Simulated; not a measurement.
# I9Sb2Cs3, PBEsol: a self-consistent calculation at fixed positions

Program: an electronic-structure code (development build), plane waves with its own PAW datasets. The cell matches entry 1520793 of the Crystallography Open Database, at 1.018 times its volume per atom.

## Input

Lengths are in Å, energies in eV and positions fractional. Keys for the starting density, mixing and convergence are left out.

```yaml
crystal:
  lattice:
    - [8.48439475, 0.0, 0.0]
    - [-4.24219738, 7.34769709, 0.0]
    - [0.0, 0.0, 10.45084309]
  atoms:
    - { symbol: I, position: [0.6646, 0.8323, 0.3392] }
    - { symbol: I, position: [0.1677, 0.8323, 0.3392] }
    - { symbol: I, position: [0.1677, 0.3354, 0.3392] }
    - { symbol: I, position: [0.8323, 0.6646, 0.6608] }
    - { symbol: I, position: [0.8323, 0.1677, 0.6608] }
    - { symbol: I, position: [0.3354, 0.1677, 0.6608] }
    - { symbol: Sb, position: [0.6667, 0.3333, 0.8096] }
    - { symbol: Sb, position: [0.3333, 0.6667, 0.1904] }
    - { symbol: Cs, position: [0.0, 0.0, 0.0] }
    - { symbol: Cs, position: [0.6667, 0.3333, 0.3257] }
    - { symbol: Cs, position: [0.3333, 0.6667, 0.6743] }
    - { symbol: I, position: [0.0, 0.5, 0.0] }
    - { symbol: I, position: [0.5, 0.5, 0.0] }
    - { symbol: I, position: [0.5, 0.0, 0.0] }
kpoints:
  mp_grid: { grid: [3, 3, 2], shift: [0.0, 0.0, 0.0] }
magnetization:
  spin_polarized: false
scf:
  occupations: { method: fermi_dirac, width: 0.0105 }
  lower_state_search: "off"
hamiltonian:
  pseudopotentials: { kind: paw }
  xc: pbesol
basis:
  ecutwfc: 420
```

## Result

- Free energy: -96476.6489 eV per cell, -6891.1892 eV per atom (its zero depends on the PAW datasets)
- Energy extrapolated to zero smearing: -96476.6489 eV per cell
- Valence electrons: 210
- k-points at the start of the run: 8
- Spin: not polarised

Electrons near each atom are the smooth valence density's integral over a sphere (radii in Å: I 1.40, Sb 1.40, Cs 1.40). The spheres may overlap, only waves up to 11 Å⁻¹ are summed, and the values aren't ionic charges.

| Atom | Electrons |
|---|---|
| I 1 | 15.07 |
| I 2 | 15.07 |
| I 3 | 15.07 |
| I 4 | 15.07 |
| I 5 | 15.07 |
| I 6 | 15.07 |
| Sb 7 | 12.86 |
| Sb 8 | 12.86 |
| Cs 9 | 6.66 |
| Cs 10 | 6.66 |
| Cs 11 | 6.66 |
| I 12 | 15.08 |
| I 13 | 15.08 |
| I 14 | 15.08 |

Long-wave Fourier components of the smooth valence density, as its integral over the cell times exp(-iG·r), in electrons:

| h k l | d, Å | Re | Im |
|---|---|---|---|
| 0 0 1 | 10.451 | 7.98 | 0.00 |
| 1 -1 0 | 7.348 | -14.1 | 0.00 |
| 0 1 0 | 7.348 | -14.1 | 0.00 |
| 1 0 0 | 7.348 | -14.1 | 0.00 |
| 1 -1 1 | 6.011 | 15.0 | 0.00 |
| 1 -1 -1 | 6.011 | -49.5 | 0.00 |
| 0 1 1 | 6.011 | 15.0 | 0.00 |
| 0 1 -1 | 6.011 | -49.5 | 0.00 |
| 1 0 1 | 6.011 | -49.5 | 0.00 |
| 1 0 -1 | 6.011 | 15.0 | 0.00 |
| 0 0 2 | 5.225 | -13.1 | 0.00 |
| 1 -1 2 | 4.258 | -2.88 | 0.00 |
| 1 -1 -2 | 4.258 | -1.95 | 0.00 |
| 0 1 2 | 4.258 | -2.88 | 0.00 |

This state isn't known to be the ground state.
